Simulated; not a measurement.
# Ba2TlYO6, a composed functional: a self-consistent calculation at fixed positions

Program: an electronic-structure code (development build), plane waves with its own PAW datasets. The cell is a known structure type with other elements put in, at an estimated volume. It was generated, and needn't be a real material.

## Input

Lengths are in Å, energies in eV and positions fractional. Keys for the starting density, mixing and convergence are left out.

```yaml
crystal:
  lattice:
    - [0.0, 4.218454, 4.218454]
    - [4.218454, 0.0, 4.218454]
    - [4.218454, 4.218454, 0.0]
  atoms:
    - { symbol: Ba, position: [0.25, 0.25, 0.25] }
    - { symbol: Ba, position: [0.75, 0.75, 0.75] }
    - { symbol: Tl, position: [0.0, 0.0, 0.0] }
    - { symbol: "Y", position: [0.5, 0.5, 0.5] }
    - { symbol: O, position: [0.754, 0.246, 0.246] }
    - { symbol: O, position: [0.246, 0.754, 0.246] }
    - { symbol: O, position: [0.246, 0.754, 0.754] }
    - { symbol: O, position: [0.754, 0.246, 0.754] }
    - { symbol: O, position: [0.246, 0.246, 0.754] }
    - { symbol: O, position: [0.754, 0.754, 0.246] }
kpoints:
  mp_grid: { grid: [2, 2, 2], shift: [0, 0, 0] }
magnetization:
  spin_polarized: false
scf:
  occupations: { method: fermi_dirac }
hamiltonian:
  pseudopotentials: { kind: paw }
  xc: { exchange: pbe, correlation: pbe, exx: { coeff: 0.439 } }
total_charge: 1
basis:
  ecutwfc: 420
```

## Result

The hybrid ran on the mesh above. Its free energy and density were then corrected to a 4×4×4 mesh, by adding the change that a PBE run showed between the two meshes.

- Free energy: -30624.3479 eV per cell, -3062.4348 eV per atom (its zero depends on the PAW datasets)
- Valence electrons: 79
- k-points at the start of the run: 3
- Spin: not polarised

Electrons near each atom are the smooth valence density's integral over a sphere (radii in Å: Ba 1.40, Tl 1.40, Y 1.40, O 0.95). The spheres may overlap, only waves up to 11 Å⁻¹ are summed, and the values aren't ionic charges.

| Atom | Electrons |
|---|---|
| Ba 1 | 7.28 |
| Ba 2 | 7.28 |
| Tl 3 | 11.73 |
| Y 4 | 9.27 |
| O 5 | 5.65 |
| O 6 | 5.65 |
| O 7 | 5.65 |
| O 8 | 5.65 |
| O 9 | 5.65 |
| O 10 | 5.65 |

Long-wave Fourier components of the smooth valence density, as its integral over the cell times exp(-iG·r), in electrons:

| h k l | d, Å | Re | Im |
|---|---|---|---|
| 0 0 1 | 4.871 | 2.71 | 0.00 |
| 0 1 0 | 4.871 | 2.71 | 0.00 |
| 1 0 0 | 4.871 | 2.71 | 0.00 |
| 1 1 1 | 4.871 | 2.71 | 0.00 |
| 0 1 1 | 4.218 | 15.5 | 0.00 |
| 1 0 1 | 4.218 | 15.5 | 0.00 |
| 1 1 0 | 4.218 | 15.5 | 0.00 |
| 1 2 1 | 2.983 | 9.54 | 0.00 |
| 2 1 1 | 2.983 | 9.54 | 0.00 |
| 0 1 -1 | 2.983 | 9.54 | 0.00 |
| 1 0 -1 | 2.983 | 9.54 | 0.00 |
| 1 1 2 | 2.983 | 9.54 | 0.00 |
| 1 -1 0 | 2.983 | 9.54 | 0.00 |
| 0 1 2 | 2.544 | 1.12 | 0.00 |

This state isn't known to be the ground state.
